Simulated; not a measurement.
# Cl4Ir, a composed functional: a self-consistent calculation at fixed positions

Program: an electronic-structure code (development build), plane waves with its own PAW datasets. The cell is a known structure type with other elements put in, at an estimated volume. It was generated, and needn't be a real material.

## Input

Lengths are in Å, energies in eV and positions fractional. Keys for the starting density, mixing and convergence are left out.

```yaml
crystal:
  lattice:
    - [3.929238, 4.125973, 0.0]
    - [3.929238, -4.125973, 0.0]
    - [0.0, 0.0, -3.528336]
  atoms:
    - { symbol: Cl, position: [0.1894, 0.8106, 0.5] }
    - { symbol: Cl, position: [0.8106, 0.1894, 0.5] }
    - { symbol: Ir, position: [0.0, 0.0, 0.0] }
    - { symbol: Cl, position: [0.2852, 0.2852, 0.0] }
    - { symbol: Cl, position: [0.7148, 0.7148, 0.0] }
kpoints:
  mp_grid: { grid: [2, 2, 4], shift: [0, 0, 0] }
magnetization:
  spin_polarized: false
scf:
  occupations: { method: fermi_dirac, width: 0.0213 }
hamiltonian:
  pseudopotentials: { kind: paw }
  xc: { exchange: pbesol, correlation: pbesol, exx: { coeff: 0.397 } }
basis:
  ecutwfc: 420
```

## Result

The hybrid ran on the mesh above. Its free energy and density were then corrected to a 3×3×5 mesh, by adding the change that a PBEsol run showed between the two meshes.

- Free energy: -16142.1419 eV per cell, -3228.4284 eV per atom (its zero depends on the PAW datasets)
- Valence electrons: 45
- k-points at the start of the run: 9
- Spin: not polarised

Electrons near each atom are the smooth valence density's integral over a sphere (radii in Å: Cl 1.28, Ir 1.40). The spheres may overlap, only waves up to 11 Å⁻¹ are summed, and the values aren't ionic charges.

| Atom | Electrons |
|---|---|
| Cl 1 | 6.28 |
| Cl 2 | 6.28 |
| Ir 3 | 16.15 |
| Cl 4 | 6.23 |
| Cl 5 | 6.23 |

Long-wave Fourier components of the smooth valence density, as its integral over the cell times exp(-iG·r), in electrons:

| h k l | d, Å | Re | Im |
|---|---|---|---|
| 0 1 0 | 5.691 | 16.0 | 0.00 |
| 1 0 0 | 5.691 | 16.0 | 0.00 |
| 1 -1 0 | 4.126 | 15.1 | 0.00 |
| 1 1 0 | 3.929 | 12.6 | 0.00 |
| 0 0 1 | 3.528 | 11.1 | 0.00 |
| 0 1 1 | 2.999 | 5.77 | 0.00 |
| 0 1 -1 | 2.999 | 5.77 | 0.00 |
| 1 0 1 | 2.999 | 5.77 | 0.00 |
| 1 0 -1 | 2.999 | 5.77 | 0.00 |
| 0 2 0 | 2.845 | -0.97 | 0.00 |
| 2 0 0 | 2.845 | -0.97 | 0.00 |
| 1 -1 1 | 2.682 | 18.7 | 0.00 |
| 1 -1 -1 | 2.682 | 18.7 | 0.00 |
| 1 1 1 | 2.625 | -2.12 | 0.00 |

This state isn't known to be the ground state.
